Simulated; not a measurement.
# BaTiO3, B3LYP: a self-consistent calculation at fixed positions

Program: an electronic-structure code (development build), plane waves with its own PAW datasets. The cell is strained, with displaced atoms. It was generated, and needn't be a real material.

## Input

Lengths are in Å, energies in eV and positions fractional. Keys for the starting density, mixing and convergence are left out.

```yaml
crystal:
  lattice:
    - [3.97803, -0.044939, 0.045027]
    - [-0.044939, 4.027041, -0.033194]
    - [0.04529, -0.033389, 4.017383]
  atoms:
    - { symbol: Ba, position: [0.967164, 0.027015, 0.021793] }
    - { symbol: Ti, position: [0.478278, 0.500096, 0.415381] }
    - { symbol: O, position: [0.494294, 0.544724, 0.948315] }
    - { symbol: O, position: [0.511938, 0.926645, 0.510713] }
    - { symbol: O, position: [0.991997, 0.485227, 0.488717] }
kpoints:
  mp_grid: { grid: [4, 3, 3], shift: [0, 0, 0] }
magnetization:
  spin_polarized: false
scf:
  occupations: { method: fermi_dirac }
hamiltonian:
  pseudopotentials: { kind: paw }
  xc: b3lyp
basis:
  ecutwfc: 420
```

## Result

The hybrid ran on the mesh above. Its free energy and density were then corrected to a 5×5×5 mesh, by adding the change that a BLYP run showed between the two meshes.

- Free energy: -10186.0390 eV per cell, -2037.2078 eV per atom (its zero depends on the PAW datasets)
- Valence electrons: 40
- k-points at the start of the run: 19
- Spin: not polarised

Electrons near each atom are the smooth valence density's integral over a sphere (radii in Å: Ba 1.40, Ti 1.40, O 0.95). The spheres may overlap, only waves up to 11 Å⁻¹ are summed, and the values aren't ionic charges.

| Atom | Electrons |
|---|---|
| Ba 1 | 7.45 |
| Ti 2 | 12.00 |
| O 3 | 5.76 |
| O 4 | 5.79 |
| O 5 | 5.76 |

Long-wave Fourier components of the smooth valence density, as its integral over the cell times exp(-iG·r), in electrons:

| h k l | d, Å | Re | Im |
|---|---|---|---|
| 0 1 0 | 4.026 | -8.99 | 2.46 |
| 0 0 1 | 4.016 | -7.64 | -3.44 |
| 1 0 0 | 3.977 | -8.51 | 0.37 |
| 0 1 -1 | 2.867 | 6.00 | -3.27 |
| 1 -1 0 | 2.861 | 5.70 | 5.99 |
| 1 0 1 | 2.858 | 4.33 | 1.78 |
| 0 1 1 | 2.821 | 4.67 | 1.35 |
| 1 1 0 | 2.798 | 5.56 | -2.33 |
| 1 0 -1 | 2.795 | 4.83 | -0.32 |
| 1 -1 1 | 2.361 | 7.27 | -2.97 |
| 1 1 1 | 2.301 | 8.03 | -1.44 |
| 1 -1 -1 | 2.300 | 6.88 | 0.91 |
| 1 1 -1 | 2.291 | 6.55 | 2.40 |
| 0 2 0 | 2.013 | 13.2 | 1.13 |

This state isn't known to be the ground state.
